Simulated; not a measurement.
# Mn2O2, LDA +U: a self-consistent calculation at fixed positions

Program: an electronic-structure code (development build), plane waves with its own PAW datasets. The cell is a known structure type with other elements put in, at an estimated volume. It was generated, and needn't be a real material.

## Input

Lengths are in Å, energies in eV and positions fractional. Keys for the starting density, mixing and convergence are left out.

```yaml
crystal:
  lattice:
    - [1.598021, 2.767852, 0.0]
    - [-1.598021, 2.767852, 0.0]
    - [0.0, 0.0, 5.16131]
  atoms:
    - { symbol: Mn, position: [0.3333, 0.3334, 0.0], spin: 4.5 }
    - { symbol: Mn, position: [0.6666, 0.6667, 0.5], spin: 4.5 }
    - { symbol: O, position: [0.3333, 0.3334, 0.375] }
    - { symbol: O, position: [0.6666, 0.6667, 0.875] }
kpoints:
  mp_grid: { grid: [6, 6, 4], shift: [0.0, 0.0, 0.0] }
magnetization:
  spin_polarized: true
scf:
  occupations: { method: fermi_dirac, width: 0.0278 }
  lower_state_search: full
hamiltonian:
  pseudopotentials: { kind: paw }
  xc: lda
  hubbard:
    projectors: all-electron-ortho-atomic
    sites:
      - { species: Mn, l: d, u_eff: 6.17 }
      - { species: O, l: p, u_eff: 6.27 }
    double_counting: amf
basis:
  ecutwfc: 420
```

## Result

- Free energy: -8798.2658 eV per cell, -2199.5664 eV per atom (its zero depends on the PAW datasets)
- Energy extrapolated to zero smearing: -8798.2655 eV per cell
- Valence electrons: 42
- k-points at the start of the run: 76 (the crystal's symmetry wasn't imposed)
- Spin: collinear
- Total spin moment of the cell: about 0.0 μB

Electrons near each atom are the smooth valence density's integral over a sphere (radii in Å: Mn 1.40, O 0.95). The spheres may overlap, only waves up to 11 Å⁻¹ are summed, and the values aren't ionic charges. The spin moments are the program's own, from other spheres that don't overlap.

| Atom | Electrons | Spin moment, μB |
|---|---|---|
| Mn 1 | 14.98 | -0.69 |
| Mn 2 | 14.98 | 0.69 |
| O 3 | 5.80 | 0.02 |
| O 4 | 5.80 | -0.02 |

Long-wave Fourier components of the smooth valence density, as its integral over the cell times exp(-iG·r), in electrons:

| h k l | d, Å | Re | Im |
|---|---|---|---|
| 0 1 0 | 2.768 | -14.1 | 0.00 |
| 1 0 0 | 2.768 | -14.1 | -0.03 |
| 1 1 0 | 2.768 | -14.1 | -0.03 |
| 0 0 2 | 2.581 | 18.8 | 8.10 |
| 0 1 1 | 2.439 | -4.71 | -10.9 |
| 0 1 -1 | 2.439 | 4.70 | -10.9 |
| 1 0 1 | 2.439 | -4.67 | -10.9 |
| 1 0 -1 | 2.439 | 4.70 | -10.9 |
| 1 1 1 | 2.439 | 4.68 | 10.9 |
| 1 1 -1 | 2.439 | -4.70 | 10.9 |
| 0 1 2 | 1.887 | -7.16 | -2.74 |
| 0 1 -2 | 1.887 | -7.15 | 2.74 |
| 1 0 2 | 1.887 | -7.18 | -2.71 |
| 1 0 -2 | 1.887 | -7.14 | 2.68 |

This state isn't known to be the ground state.
